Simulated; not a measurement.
# S2C6, r2SCAN: a self-consistent calculation at fixed positions

Program: an electronic-structure code (development build), plane waves with its own PAW datasets. The cell is a known structure type with other elements put in, at an estimated volume, with no exact symmetry. It was generated, and needn't be a real material.

## Input

Lengths are in Å, energies in eV and positions fractional. Keys for the starting density, mixing and convergence are left out.

```yaml
crystal:
  lattice:
    - [4.19175392, -0.00883635, -0.0014346]
    - [-0.00883635, 4.18954709, 0.00138265]
    - [-0.0014346, 0.00138265, 4.19038726]
  atoms:
    - { symbol: S, position: [0.996504, 0.979007, 0.01286] }
    - { symbol: S, position: [0.498331, 0.495278, 0.524858] }
    - { symbol: C, position: [0.254107, 0.010165, 0.491438] }
    - { symbol: C, position: [0.4878, 0.756869, 0.995409] }
    - { symbol: C, position: [0.754276, 0.0229, 0.488858] }
    - { symbol: C, position: [0.494101, 0.269243, 0.994323] }
    - { symbol: C, position: [0.994373, 0.493537, 0.734609] }
    - { symbol: C, position: [0.014578, 0.486124, 0.222328] }
kpoints:
  mp_grid: { grid: [4, 4, 4], shift: [0.0, 0.0, 0.0] }
magnetization:
  spin_polarized: false
scf:
  occupations: { method: fermi_dirac }
  lower_state_search: "off"
hamiltonian:
  pseudopotentials: { kind: paw }
  xc: r2scan
basis:
  ecutwfc: 500
```

## Result

- Free energy: -3289.6573 eV per cell, -411.2072 eV per atom (its zero depends on the PAW datasets)
- Energy extrapolated to zero smearing: -3289.6188 eV per cell
- Valence electrons: 36
- k-points at the start of the run: 36
- Spin: not polarised

Electrons near each atom are the smooth valence density's integral over a sphere (radii in Å: S 1.32, C 1.06). The spheres may overlap, only waves up to 11 Å⁻¹ are summed, and the values aren't ionic charges.

| Atom | Electrons |
|---|---|
| S 1 | 5.34 |
| S 2 | 5.36 |
| C 3 | 3.28 |
| C 4 | 3.30 |
| C 5 | 3.28 |
| C 6 | 3.30 |
| C 7 | 3.30 |
| C 8 | 3.29 |

Long-wave Fourier components of the smooth valence density, as its integral over the cell times exp(-iG·r), in electrons:

| h k l | d, Å | Re | Im |
|---|---|---|---|
| 1 0 0 | 4.192 | 0.00 | -0.44 |
| 0 0 1 | 4.190 | 0.26 | 0.14 |
| 0 1 0 | 4.189 | -0.27 | -0.56 |
| 1 -1 0 | 2.970 | 0.44 | 0.09 |
| 1 0 -1 | 2.965 | 0.83 | 0.45 |
| 0 1 1 | 2.964 | 0.10 | -0.04 |
| 1 0 1 | 2.962 | 0.40 | -0.86 |
| 0 1 -1 | 2.962 | 0.25 | 1.63 |
| 1 1 0 | 2.957 | 0.87 | 0.27 |
| 1 -1 -1 | 2.424 | -0.22 | -0.16 |
| 1 -1 1 | 2.422 | 0.36 | 0.01 |
| 1 1 -1 | 2.416 | -0.21 | 0.09 |
| 1 1 1 | 2.416 | 0.09 | 0.29 |
| 2 0 0 | 2.096 | 4.33 | 0.32 |

This state isn't known to be the ground state.
